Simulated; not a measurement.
# Nb4O12K4, PBE +U: a self-consistent calculation at fixed positions

Program: an electronic-structure code (development build), plane waves with its own PAW datasets. The cell is a crystal's, with a point defect. It was generated, and needn't be a real material.

## Input

Lengths are in Å, energies in eV and positions fractional. Keys for the starting density, mixing and convergence are left out.

```yaml
crystal:
  lattice:
    - [4.00586185, 4.00586185, 0.0]
    - [-4.00586185, 4.00586185, 0.0]
    - [0.0, 0.0, 8.01172371]
  atoms:
    - { symbol: Nb, position: [0.0, 0.0, 0.0], spin: 1.0 }
    - { symbol: Nb, position: [0.0, 0.0, 0.5] }
    - { symbol: Nb, position: [0.5, 0.5, 0.0] }
    - { symbol: Nb, position: [0.5, 0.5, 0.5] }
    - { symbol: O, position: [0.265864175, 0.734135825, 0.0] }
    - { symbol: O, position: [0.25, 0.75, 0.5] }
    - { symbol: O, position: [0.734135825, 0.265864175, 0.0] }
    - { symbol: O, position: [0.75, 0.25, 0.5] }
    - { symbol: O, position: [0.265864175, 0.265864175, 0.0] }
    - { symbol: O, position: [0.25, 0.25, 0.5] }
    - { symbol: O, position: [0.734135825, 0.734135825, 0.0] }
    - { symbol: O, position: [0.75, 0.75, 0.5] }
    - { symbol: O, position: [0.0, 0.0, 0.265864175] }
    - { symbol: O, position: [0.0, 0.0, 0.734135825] }
    - { symbol: O, position: [0.5, 0.5, 0.25] }
    - { symbol: O, position: [0.5, 0.5, 0.75] }
    - { symbol: K, position: [0.5, 0.0, 0.25] }
    - { symbol: K, position: [0.5, 0.0, 0.75] }
    - { symbol: K, position: [0.0, 0.5, 0.25] }
    - { symbol: K, position: [0.0, 0.5, 0.75] }
kpoints:
  mp_grid: { grid: [3, 3, 3], shift: [0.0, 0.0, 0.5] }
magnetization:
  spin_polarized: true
scf:
  occupations: { method: fermi_dirac, width: 0.0898 }
hamiltonian:
  pseudopotentials: { kind: paw }
  xc: pbe
  hubbard:
    projectors: all-electron-ortho-atomic
    sites: [{ species: Nb, l: d, u_eff: 5.75 }]
basis:
  ecutwfc: 420
total_charge: -1
```

## Result

- Free energy: -31153.9756 eV per cell, -1557.6988 eV per atom (its zero depends on the PAW datasets)
- Energy extrapolated to zero smearing: -31153.9755 eV per cell
- Valence electrons: 161
- k-points at the start of the run: 14 (the crystal's symmetry wasn't imposed)
- Spin: collinear
- Total spin moment of the cell: about 1.0 μB

Electrons near each atom are the smooth valence density's integral over a sphere (radii in Å: Nb 1.40, O 0.95, K 1.40). The spheres may overlap, only waves up to 11 Å⁻¹ are summed, and the values aren't ionic charges. The spin moments are the program's own, from other spheres that don't overlap.

| Atom | Electrons | Spin moment, μB |
|---|---|---|
| Nb 1 | 11.27 | 0.54 |
| Nb 2 | 12.25 | 0.02 |
| Nb 3 | 12.66 | 0.02 |
| Nb 4 | 11.83 | 0.01 |
| O 5 | 5.83 | -0.01 |
| O 6 | 5.80 | 0.00 |
| O 7 | 5.83 | -0.01 |
| O 8 | 5.80 | 0.00 |
| O 9 | 5.83 | -0.01 |
| O 10 | 5.80 | 0.00 |
| O 11 | 5.83 | -0.01 |
| O 12 | 5.80 | 0.00 |
| O 13 | 5.82 | -0.01 |
| O 14 | 5.82 | -0.01 |
| O 15 | 5.80 | 0.00 |
| O 16 | 5.80 | 0.00 |
| K 17 | 7.95 | 0.00 |
| K 18 | 7.95 | 0.00 |
| K 19 | 7.95 | 0.00 |
| K 20 | 7.95 | 0.00 |

Long-wave Fourier components of the smooth valence density, as its integral over the cell times exp(-iG·r), in electrons:

| h k l | d, Å | Re | Im |
|---|---|---|---|
| 0 0 1 | 8.012 | -1.14 | 0.00 |
| 0 1 0 | 5.665 | -2.31 | 0.00 |
| 1 0 0 | 5.665 | -2.24 | 0.00 |
| 0 1 1 | 4.626 | -3.30 | 0.00 |
| 0 1 -1 | 4.626 | -3.30 | 0.00 |
| 1 0 1 | 4.626 | -3.26 | 0.00 |
| 1 0 -1 | 4.626 | -3.26 | 0.00 |
| 0 0 2 | 4.006 | 29.7 | 0.00 |
| 1 1 0 | 4.006 | 29.7 | 0.00 |
| 1 -1 0 | 4.006 | 29.7 | 0.00 |
| 1 1 1 | 3.583 | -0.74 | 0.00 |
| 1 1 -1 | 3.583 | -0.74 | 0.00 |
| 1 -1 1 | 3.583 | -0.74 | 0.00 |
| 1 -1 -1 | 3.583 | -0.74 | 0.00 |

This state isn't known to be the ground state.
